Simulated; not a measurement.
# W3GeO8, a composed functional: a self-consistent calculation at fixed positions

Program: an electronic-structure code (development build), plane waves with its own PAW datasets. The cell is a known structure type with other elements put in, at an estimated volume. It was generated, and needn't be a real material.

## Input

Lengths are in Å, energies in eV and positions fractional. Keys for the starting density, mixing and convergence are left out.

```yaml
crystal:
  lattice:
    - [0.0, 5.02251672, 0.0]
    - [5.02251672, 0.0, 0.0]
    - [2.51125887, 2.51125887, -5.24429061]
  atoms:
    - { symbol: W, position: [0.5, 0.5, 0.0] }
    - { symbol: W, position: [0.75, 0.25, 0.5] }
    - { symbol: W, position: [0.25, 0.75, 0.5] }
    - { symbol: Ge, position: [0.0, 0.0, 0.0] }
    - { symbol: O, position: [0.5414, 0.5414, 0.318] }
    - { symbol: O, position: [0.4586, 0.8594, 0.682] }
    - { symbol: O, position: [0.1406, 0.1406, 0.318] }
    - { symbol: O, position: [0.8594, 0.4586, 0.682] }
    - { symbol: O, position: [0.3074, 0.3074, 0.8192] }
    - { symbol: O, position: [0.6926, 0.1266, 0.1808] }
    - { symbol: O, position: [0.8734, 0.8734, 0.8192] }
    - { symbol: O, position: [0.1266, 0.6926, 0.1808] }
kpoints:
  mp_grid: { grid: [4, 4, 4], shift: [0.0, 0.0, 0.0] }
magnetization:
  spin_polarized: false
scf:
  occupations: { method: tetrahedron }
  lower_state_search: "off"
hamiltonian:
  pseudopotentials: { kind: paw }
  xc: { exchange: { pbe: 0.14, slater: 0.86 }, correlation: pbe }
basis:
  ecutwfc: 420
```

## Result

- Free energy: -38869.6176 eV per cell, -3239.1348 eV per atom (its zero depends on the PAW datasets)
- Valence electrons: 104
- k-points at the start of the run: 13
- Spin: not polarised

Electrons near each atom are the smooth valence density's integral over a sphere (radii in Å: W 1.40, Ge 1.40, O 0.95). The spheres may overlap, only waves up to 11 Å⁻¹ are summed, and the values aren't ionic charges.

| Atom | Electrons |
|---|---|
| W 1 | 12.28 |
| W 2 | 12.45 |
| W 3 | 12.45 |
| Ge 4 | 14.42 |
| O 5 | 5.67 |
| O 6 | 5.67 |
| O 7 | 5.67 |
| O 8 | 5.67 |
| O 9 | 5.64 |
| O 10 | 5.64 |
| O 11 | 5.64 |
| O 12 | 5.64 |

Long-wave Fourier components of the smooth valence density, as its integral over the cell times exp(-iG·r), in electrons:

| h k l | d, Å | Re | Im |
|---|---|---|---|
| 0 0 1 | 5.244 | 1.20 | 0.00 |
| 0 1 1 | 4.530 | 1.44 | 0.00 |
| 1 0 1 | 4.530 | 1.44 | 0.00 |
| 0 1 0 | 4.530 | 1.44 | 0.00 |
| 1 0 0 | 4.530 | 1.44 | 0.00 |
| 1 1 1 | 3.551 | 4.43 | 0.00 |
| 1 -1 0 | 3.551 | 4.43 | 0.00 |
| 1 1 2 | 2.941 | 30.0 | -0.77 |
| 1 -1 1 | 2.941 | 30.0 | 0.77 |
| 1 -1 -1 | 2.941 | 30.0 | -0.77 |
| 1 1 0 | 2.941 | 30.0 | 0.77 |
| 0 1 2 | 2.869 | 7.10 | 0.00 |
| 0 1 -1 | 2.869 | 7.10 | 0.00 |
| 1 0 2 | 2.869 | 7.10 | 0.00 |

This state isn't known to be the ground state.
